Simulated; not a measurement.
# O, PBE: a self-consistent calculation at fixed positions

Program: an electronic-structure code (development build), plane waves with its own PAW datasets. The system is an isolated atom, molecule or cluster in a periodic box.

## Input

Lengths are in Å, energies in eV and positions fractional. Keys for the starting density, mixing and convergence are left out.

```yaml
crystal:
  lattice:
    - [6.281611, 0.0, 0.0]
    - [0.0, 9.646565, 0.0]
    - [0.0, 0.0, 6.0356]
  atoms:
    - { symbol: O, position: [0.927922, 0.41499, 0.718685] }
kpoints:
  mp_grid: { grid: [1, 1, 1], shift: [0.0, 0.0, 0.0] }
magnetization:
  spin_polarized: false
scf:
  occupations: { method: fermi_dirac }
  lower_state_search: "off"
hamiltonian:
  pseudopotentials: { kind: paw }
  xc: pbe
basis:
  ecutwfc: 420
```

## Result

- Free energy: -560.3330 eV per cell, -560.3330 eV per atom (its zero depends on the PAW datasets)
- Energy extrapolated to zero smearing: -560.1420 eV per cell
- Valence electrons: 6
- k-points at the start of the run: 1
- Spin: not polarised

Electrons near each atom are the smooth valence density's integral over a sphere (radii in Å: O 0.95). The spheres may overlap, only waves up to 11 Å⁻¹ are summed, and the values aren't ionic charges.

| Atom | Electrons |
|---|---|
| O 1 | 5.00 |

Long-wave Fourier components of the smooth valence density, as its integral over the cell times exp(-iG·r), in electrons:

| h k l | d, Å | Re | Im |
|---|---|---|---|
| 0 1 0 | 9.647 | -4.97 | -2.94 |
| 1 0 0 | 6.282 | 4.94 | 2.40 |
| 0 0 1 | 6.036 | -1.07 | 5.35 |
| 1 1 0 | 5.264 | -2.92 | -4.42 |
| 1 -1 0 | 5.264 | -5.28 | 0.43 |
| 0 1 1 | 5.117 | 3.51 | -3.91 |
| 0 1 -1 | 5.117 | -1.74 | 4.96 |
| 0 2 0 | 4.823 | 2.49 | 4.53 |
| 1 0 1 | 4.352 | -3.03 | 3.99 |
| 1 0 -1 | 4.352 | 1.27 | -4.85 |
| 1 1 1 | 3.967 | 4.48 | -1.83 |
| 1 1 -1 | 3.967 | -3.44 | 3.40 |
| 1 -1 1 | 3.967 | 0.56 | -4.80 |
| 1 -1 -1 | 3.967 | 1.33 | 4.65 |

This state isn't known to be the ground state.
